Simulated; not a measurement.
# CoO2H2, a composed functional: a self-consistent calculation at fixed positions

Program: an electronic-structure code (development build), plane waves with its own PAW datasets. The cell is strained, with displaced atoms. It was generated, and needn't be a real material.

## Input

Lengths are in Å, energies in eV and positions fractional. Keys for the starting density, mixing and convergence are left out.

```yaml
crystal:
  lattice:
    - [3.189555, 0.000321, 0.046284]
    - [-1.594499, 2.764041, 0.037106]
    - [0.067595, 0.101601, 4.691735]
  atoms:
    - { symbol: Co, position: [0.972296, 0.988459, 0.996179], spin: 3.0 }
    - { symbol: O, position: [0.322553, 0.642351, 0.229132], spin: 0.0 }
    - { symbol: O, position: [0.678687, 0.37764, 0.781156], spin: 0.0 }
    - { symbol: H, position: [0.291891, 0.595879, 0.439488], spin: 0.0 }
    - { symbol: H, position: [0.67515, 0.3376, 0.570113], spin: 0.0 }
kpoints:
  mp_grid: { grid: [4, 4, 2], shift: [0, 0, 0] }
magnetization:
  spin_polarized: true
scf:
  occupations: { method: gaussian, width: 0.072 }
hamiltonian:
  pseudopotentials: { kind: paw }
  xc: { preset: r2scan0, exx: 0.298 }
basis:
  ecutwfc: 500
```

## Result

The hybrid ran on the mesh above. Its free energy and density were then corrected to a 6×6×4 mesh, by adding the change that an r2SCAN run showed between the two meshes.

- Free energy: -6298.2699 eV per cell, -1259.6540 eV per atom (its zero depends on the PAW datasets)
- Valence electrons: 31
- k-points at the start of the run: 20
- Spin: collinear
- Total spin moment of the cell: about 3.0 μB

Electrons near each atom are the smooth valence density's integral over a sphere (radii in Å: Co 1.39, O 0.95, H 0.66). The spheres may overlap, only waves up to 11 Å⁻¹ are summed, and the values aren't ionic charges. The spin moments are the program's own, from other spheres that don't overlap.

| Atom | Electrons | Spin moment, μB |
|---|---|---|
| Co 1 | 16.35 | 2.65 |
| O 2 | 5.90 | 0.04 |
| O 3 | 5.91 | 0.05 |
| H 4 | 1.00 | 0.00 |
| H 5 | 0.97 | 0.00 |

Long-wave Fourier components of the smooth valence density, as the integral over the cell of the density times exp(-iG·r), in electrons:

| h k l | d, Å | Re | Im |
|---|---|---|---|
| 0 0 1 | 4.687 | 15.1 | 0.31 |
| 1 -1 0 | 2.763 | 8.35 | 1.07 |
| 0 1 0 | 2.762 | 5.53 | 1.11 |
| 1 0 0 | 2.761 | 7.69 | 2.05 |
| 1 0 1 | 2.429 | 3.44 | 2.45 |
| 0 1 1 | 2.426 | 16.5 | 0.73 |
| 1 -1 1 | 2.383 | 17.9 | 1.47 |
| 1 -1 -1 | 2.376 | 3.64 | 0.19 |
| 0 0 2 | 2.344 | 4.16 | 0.96 |
| 0 1 -1 | 2.336 | 4.84 | 0.74 |
| 1 0 -1 | 2.332 | 17.3 | 1.86 |
| 1 0 2 | 1.829 | 9.64 | 1.92 |
| 0 1 2 | 1.827 | 12.9 | 0.41 |
| 1 -1 2 | 1.790 | 11.4 | 1.36 |

This state isn't known to be the ground state. The atoms' spin moments are those before the correction to the finer mesh. A hybrid can settle in a wrong state on a partly filled d or f shell, so these values are doubtful.
